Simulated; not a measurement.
# NiAl15N16, PBE: a self-consistent calculation at fixed positions

Program: an electronic-structure code (development build), plane waves with its own PAW datasets. The cell is a crystal's, with a point defect. It was generated, and needn't be a real material.

## Input

Lengths are in Å, energies in eV and positions fractional. Keys for the starting density, mixing and convergence are left out.

```yaml
crystal:
  lattice:
    - [-4.41339717, 4.41339717, 4.41339717]
    - [4.41339717, -4.41339717, 4.41339717]
    - [4.41339717, 4.41339717, -4.41339717]
  atoms:
    - { symbol: Ni, position: [0.0, 0.0, 0.0], spin: 3.0 }
    - { symbol: Al, position: [0.0, 0.25, 0.75] }
    - { symbol: Al, position: [0.0, 0.5, 0.5] }
    - { symbol: Al, position: [0.0, 0.75, 0.25] }
    - { symbol: Al, position: [0.25, 0.0, 0.75] }
    - { symbol: Al, position: [0.25, 0.25, 0.5] }
    - { symbol: Al, position: [0.25, 0.5, 0.25] }
    - { symbol: Al, position: [0.25, 0.75, 0.0] }
    - { symbol: Al, position: [0.5, 0.0, 0.5] }
    - { symbol: Al, position: [0.5, 0.25, 0.25] }
    - { symbol: Al, position: [0.5, 0.5, 0.0] }
    - { symbol: Al, position: [0.5, 0.75, 0.75] }
    - { symbol: Al, position: [0.75, 0.0, 0.25] }
    - { symbol: Al, position: [0.75, 0.25, 0.0] }
    - { symbol: Al, position: [0.75, 0.5, 0.75] }
    - { symbol: Al, position: [0.75, 0.75, 0.5] }
    - { symbol: "N", position: [0.25, 0.25, 0.25] }
    - { symbol: "N", position: [0.25, 0.5, 0.0] }
    - { symbol: "N", position: [0.25, 0.75, 0.75] }
    - { symbol: "N", position: [0.25, 0.0, 0.5] }
    - { symbol: "N", position: [0.5, 0.25, 0.0] }
    - { symbol: "N", position: [0.5, 0.5, 0.75] }
    - { symbol: "N", position: [0.5, 0.75, 0.5] }
    - { symbol: "N", position: [0.5, 0.0, 0.25] }
    - { symbol: "N", position: [0.75, 0.25, 0.75] }
    - { symbol: "N", position: [0.75, 0.5, 0.5] }
    - { symbol: "N", position: [0.75, 0.75, 0.25] }
    - { symbol: "N", position: [0.75, 0.0, 0.0] }
    - { symbol: "N", position: [0.0, 0.25, 0.5] }
    - { symbol: "N", position: [0.0, 0.5, 0.25] }
    - { symbol: "N", position: [0.0, 0.75, 0.0] }
    - { symbol: "N", position: [0.0, 0.0, 0.75] }
kpoints:
  mp_grid: { grid: [3, 3, 3], shift: [0.0, 0.0, 0.0] }
magnetization:
  spin_polarized: true
scf:
  occupations: { method: fermi_dirac }
hamiltonian:
  pseudopotentials: { kind: paw }
  xc: pbe
basis:
  ecutwfc: 420
```

## Result

- Free energy: -20084.5207 eV per cell, -627.6413 eV per atom (its zero depends on the PAW datasets)
- Energy extrapolated to zero smearing: -20084.5150 eV per cell
- Valence electrons: 143
- k-points at the start of the run: 4
- Spin: collinear
- Total spin moment of the cell: about 3.0 μB

Electrons near each atom are the smooth valence density's integral over a sphere (radii in Å: Ni 1.38, Al 1.40, N 1.02). The spheres may overlap, only waves up to 11 Å⁻¹ are summed, and the values aren't ionic charges. The spin moments are the program's own, from other spheres that don't overlap.

| Atom | Electrons | Spin moment, μB |
|---|---|---|
| Ni 1 | 18.30 | 1.55 |
| Al 2 | 3.32 | 0.00 |
| Al 3 | 3.30 | 0.00 |
| Al 4 | 3.32 | 0.00 |
| Al 5 | 3.32 | 0.00 |
| Al 6 | 3.32 | 0.00 |
| Al 7 | 3.32 | 0.00 |
| Al 8 | 3.32 | 0.00 |
| Al 9 | 3.30 | 0.00 |
| Al 10 | 3.32 | 0.00 |
| Al 11 | 3.30 | 0.00 |
| Al 12 | 3.32 | 0.00 |
| Al 13 | 3.32 | 0.00 |
| Al 14 | 3.32 | 0.00 |
| Al 15 | 3.32 | 0.00 |
| Al 16 | 3.32 | 0.00 |
| N 17 | 5.08 | 0.18 |
| N 18 | 5.14 | 0.01 |
| N 19 | 5.14 | 0.01 |
| N 20 | 5.14 | 0.01 |
| N 21 | 5.14 | 0.01 |
| N 22 | 5.14 | 0.01 |
| N 23 | 5.14 | 0.01 |
| N 24 | 5.14 | 0.01 |
| N 25 | 5.14 | 0.01 |
| N 26 | 5.14 | 0.01 |
| N 27 | 5.14 | 0.01 |
| N 28 | 5.08 | 0.18 |
| N 29 | 5.14 | 0.01 |
| N 30 | 5.14 | 0.01 |
| N 31 | 5.08 | 0.18 |
| N 32 | 5.08 | 0.18 |

Long-wave Fourier components of the smooth valence density, as its integral over the cell times exp(-iG·r), in electrons:

| h k l | d, Å | Re | Im |
|---|---|---|---|
| 0 0 1 | 6.242 | 14.6 | 0.00 |
| 0 1 0 | 6.242 | 14.6 | 0.00 |
| 0 1 -1 | 6.242 | 14.6 | 0.00 |
| 1 0 0 | 6.242 | 14.6 | 0.00 |
| 1 0 -1 | 6.242 | 14.6 | 0.00 |
| 1 -1 0 | 6.242 | 14.6 | 0.00 |
| 1 1 -1 | 4.413 | 14.1 | 0.00 |
| 1 -1 1 | 4.413 | 14.1 | 0.00 |
| 1 -1 -1 | 4.413 | 14.1 | 0.00 |
| 0 2 -1 | 3.603 | 13.6 | 0.06 |
| 1 1 0 | 3.603 | 13.6 | -0.06 |
| 1 1 -2 | 3.603 | 13.6 | -0.06 |
| 2 0 -1 | 3.603 | 13.6 | 0.06 |
| 0 1 1 | 3.603 | 13.6 | -0.06 |

This state isn't known to be the ground state.
